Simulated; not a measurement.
# Rb2Na2S2, PBE: a self-consistent calculation at fixed positions

Program: an electronic-structure code (development build), plane waves with its own PAW datasets. The cell is strained, with displaced atoms. It was generated, and needn't be a real material.

## Input

Lengths are in Å, energies in eV and positions fractional. Keys for the starting density, mixing and convergence are left out.

```yaml
crystal:
  lattice:
    - [4.665265, -0.001379, 0.000745]
    - [-0.001379, 4.665044, -0.001316]
    - [0.001199, -0.002118, 7.508057]
  atoms:
    - { symbol: Rb, position: [0.996517, 0.498721, 0.649822] }
    - { symbol: Rb, position: [0.500987, 0.007558, 0.341612] }
    - { symbol: Na, position: [0.001477, 0.993382, 0.99692] }
    - { symbol: Na, position: [0.50061, 0.507046, 0.001947] }
    - { symbol: S, position: [0.992342, 0.485614, 0.211814] }
    - { symbol: S, position: [0.496983, 0.998502, 0.796783] }
kpoints:
  mp_grid: { grid: [4, 4, 3], shift: [0.5, 0.5, 0.5] }
magnetization:
  spin_polarized: false
scf:
  occupations: { method: gaussian, width: 0.0273 }
  lower_state_search: "off"
hamiltonian:
  pseudopotentials: { kind: paw }
  xc: pbe
basis:
  ecutwfc: 420
```

## Result

- Free energy: -11318.0373 eV per cell, -1886.3396 eV per atom (its zero depends on the PAW datasets)
- Energy extrapolated to zero smearing: -11318.0373 eV per cell
- Valence electrons: 48
- k-points at the start of the run: 24
- Spin: not polarised

Electrons near each atom are the smooth valence density's integral over a sphere (radii in Å: Rb 1.40, Na 1.40, S 1.32). The spheres may overlap, only waves up to 11 Å⁻¹ are summed, and the values aren't ionic charges.

| Atom | Electrons |
|---|---|
| Rb 1 | 7.47 |
| Rb 2 | 7.47 |
| Na 3 | 8.36 |
| Na 4 | 8.36 |
| S 5 | 5.29 |
| S 6 | 5.29 |

Long-wave Fourier components of the smooth valence density, as the integral over the cell of the density times exp(-iG·r), in electrons:

| h k l | d, Å | Re | Im |
|---|---|---|---|
| 0 0 1 | 7.508 | 11.0 | -0.26 |
| 1 0 0 | 4.665 | -0.01 | 0.27 |
| 0 1 0 | 4.665 | 0.01 | -0.06 |
| 0 1 -1 | 3.963 | 1.04 | 1.91 |
| 1 0 1 | 3.963 | -0.26 | 1.54 |
| 1 0 -1 | 3.962 | -0.65 | -1.75 |
| 0 1 1 | 3.962 | -0.11 | -0.48 |
| 0 0 2 | 3.754 | 4.09 | 0.25 |
| 1 -1 0 | 3.300 | -1.87 | -0.22 |
| 1 1 0 | 3.298 | -1.82 | -0.53 |
| 1 -1 1 | 3.022 | 16.8 | 0.29 |
| 1 -1 -1 | 3.020 | 16.7 | -0.13 |
| 1 1 -1 | 3.020 | 16.7 | -0.45 |
| 1 1 1 | 3.019 | 16.7 | -0.08 |

This state isn't known to be the ground state.
